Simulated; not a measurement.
# SnHgK2Se3, BLYP: a self-consistent calculation at fixed positions

Program: an electronic-structure code (development build), plane waves with its own PAW datasets. The cell is a crystal's, with a point defect. It was generated, and needn't be a real material.

## Input

Lengths are in Å, energies in eV and positions fractional. Keys for the starting density, mixing and convergence are left out.

```yaml
crystal:
  lattice:
    - [-4.001279, 4.0011, 3.439958]
    - [4.012985, -3.99854, 3.450577]
    - [4.001378, 3.998639, -3.436987]
  atoms:
    - { symbol: Sn, position: [0.520899, 0.515998, 0.998852] }
    - { symbol: Hg, position: [0.020312, 0.96377, 0.990195] }
    - { symbol: K, position: [0.530605, 0.045222, 0.526736] }
    - { symbol: K, position: [0.06469, 0.538368, 0.511633] }
    - { symbol: Se, position: [0.38417, 0.088838, 0.958726] }
    - { symbol: Se, position: [0.882768, 0.865165, 0.312303] }
    - { symbol: Se, position: [0.146154, 0.410323, 0.073023] }
kpoints:
  mp_grid: { grid: [4, 4, 3], shift: [0.5, 0.0, 0.5] }
magnetization:
  spin_polarized: false
scf:
  occupations: { method: fermi_dirac }
  lower_state_search: "off"
hamiltonian:
  pseudopotentials: { kind: paw }
  xc: blyp
basis:
  ecutwfc: 420
```

## Result

- Free energy: -39410.0721 eV per cell, -5630.0103 eV per atom (its zero depends on the PAW datasets)
- Energy extrapolated to zero smearing: -39410.0631 eV per cell
- Valence electrons: 100
- k-points at the start of the run: 24
- Spin: not polarised

Electrons near each atom are the smooth valence density's integral over a sphere (radii in Å: Sn 1.40, Hg 1.40, K 1.40, Se 1.40). The spheres may overlap, only waves up to 11 Å⁻¹ are summed, and the values aren't ionic charges.

| Atom | Electrons |
|---|---|
| Sn 1 | 12.62 |
| Hg 2 | 18.82 |
| K 3 | 7.82 |
| K 4 | 7.86 |
| Se 5 | 15.40 |
| Se 6 | 15.28 |
| Se 7 | 15.20 |

Long-wave Fourier components of the smooth valence density, as its integral over the cell times exp(-iG·r), in electrons:

| h k l | d, Å | Re | Im |
|---|---|---|---|
| 0 0 1 | 5.662 | 35.6 | -12.9 |
| 1 -1 0 | 5.662 | 22.3 | -6.81 |
| 0 1 0 | 5.234 | 14.3 | 0.33 |
| 1 0 0 | 5.223 | 13.4 | -13.2 |
| 0 1 -1 | 5.219 | -5.72 | -13.9 |
| 1 0 -1 | 5.216 | -6.89 | -5.84 |
| 1 -1 -1 | 4.007 | 19.0 | 6.64 |
| 1 -1 1 | 4.000 | 34.6 | -18.4 |
| 1 1 -1 | 3.445 | -2.13 | -11.4 |
| 0 1 1 | 3.183 | 8.85 | -9.61 |
| 1 -2 0 | 3.182 | 6.91 | -39.7 |
| 1 0 1 | 3.179 | 4.59 | -30.6 |
| 1 -2 1 | 3.177 | -11.7 | -25.2 |
| 2 -1 -1 | 3.175 | -5.44 | 19.6 |

This state isn't known to be the ground state.
